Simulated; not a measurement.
# Mn2Al4S8, r2SCAN: a self-consistent calculation at fixed positions

Program: an electronic-structure code (development build), plane waves with its own PAW datasets. The cell is a known structure type with other elements put in, then strained and with its atoms displaced. It was generated, and needn't be a real material.

## Input

Lengths are in Å, energies in eV and positions fractional. Keys for the starting density, mixing and convergence are left out.

```yaml
crystal:
  lattice:
    - [-0.064599, 5.160492, 5.152363]
    - [5.075511, 0.055336, 5.032428]
    - [5.114915, 5.079961, 0.015932]
  atoms:
    - { symbol: Mn, position: [0.01068, 0.981579, 0.007114] }
    - { symbol: Mn, position: [0.252623, 0.264541, 0.214908] }
    - { symbol: Al, position: [0.631813, 0.629456, 0.631354] }
    - { symbol: Al, position: [0.133699, 0.613207, 0.626897] }
    - { symbol: Al, position: [0.629197, 0.63276, 0.133563] }
    - { symbol: Al, position: [0.625532, 0.13127, 0.644837] }
    - { symbol: S, position: [0.356917, 0.377732, 0.397896] }
    - { symbol: S, position: [0.427112, 0.838861, 0.863271] }
    - { symbol: S, position: [0.405951, 0.402144, 0.813607] }
    - { symbol: S, position: [0.875356, 0.390262, 0.862735] }
    - { symbol: S, position: [0.850636, 0.396463, 0.373489] }
    - { symbol: S, position: [0.850666, 0.875025, 0.874788] }
    - { symbol: S, position: [0.38848, 0.825039, 0.399996] }
    - { symbol: S, position: [0.839186, 0.853164, 0.399127] }
kpoints:
  mp_grid: { grid: [3, 3, 3], shift: [0.0, 0.0, 0.5] }
magnetization:
  spin_polarized: false
scf:
  occupations: { method: fermi_dirac }
  lower_state_search: "off"
hamiltonian:
  pseudopotentials: { kind: paw }
  xc: r2scan
basis:
  ecutwfc: 500
```

## Result

- Free energy: -17224.7962 eV per cell, -1230.3426 eV per atom (its zero depends on the PAW datasets)
- Energy extrapolated to zero smearing: -17224.6498 eV per cell
- Valence electrons: 90
- k-points at the start of the run: 14
- Spin: not polarised

Electrons near each atom are the smooth valence density's integral over a sphere (radii in Å: Mn 1.40, Al 1.40, S 1.32). The spheres may overlap, only waves up to 11 Å⁻¹ are summed, and the values aren't ionic charges.

| Atom | Electrons |
|---|---|
| Mn 1 | 14.29 |
| Mn 2 | 14.20 |
| Al 3 | 2.59 |
| Al 4 | 2.15 |
| Al 5 | 2.20 |
| Al 6 | 2.16 |
| S 7 | 5.40 |
| S 8 | 5.50 |
| S 9 | 5.61 |
| S 10 | 5.44 |
| S 11 | 5.47 |
| S 12 | 5.50 |
| S 13 | 5.48 |
| S 14 | 5.49 |

Long-wave Fourier components of the smooth valence density, as the integral over the cell of the density times exp(-iG·r), in electrons:

| h k l | d, Å | Re | Im |
|---|---|---|---|
| 1 0 0 | 5.993 | 7.11 | -7.91 |
| 1 1 1 | 5.893 | 8.56 | 10.4 |
| 0 0 1 | 5.867 | 10.2 | -7.73 |
| 0 1 0 | 5.807 | 5.44 | -5.67 |
| 0 1 1 | 5.127 | 1.98 | -0.88 |
| 1 0 1 | 5.091 | 1.07 | -3.84 |
| 1 1 0 | 5.082 | -1.06 | 1.48 |
| 1 0 -1 | 3.647 | 23.5 | 0.15 |
| 2 1 1 | 3.646 | 22.8 | 0.37 |
| 1 -1 0 | 3.621 | 23.5 | 2.02 |
| 1 1 2 | 3.604 | 22.4 | 2.06 |
| 1 2 1 | 3.573 | 22.6 | 1.64 |
| 0 1 -1 | 3.550 | 22.9 | -1.35 |
| 1 -1 -1 | 3.116 | 12.5 | 9.26 |

This state isn't known to be the ground state. Spin polarisation was switched off, and a magnetic state may lie much lower.
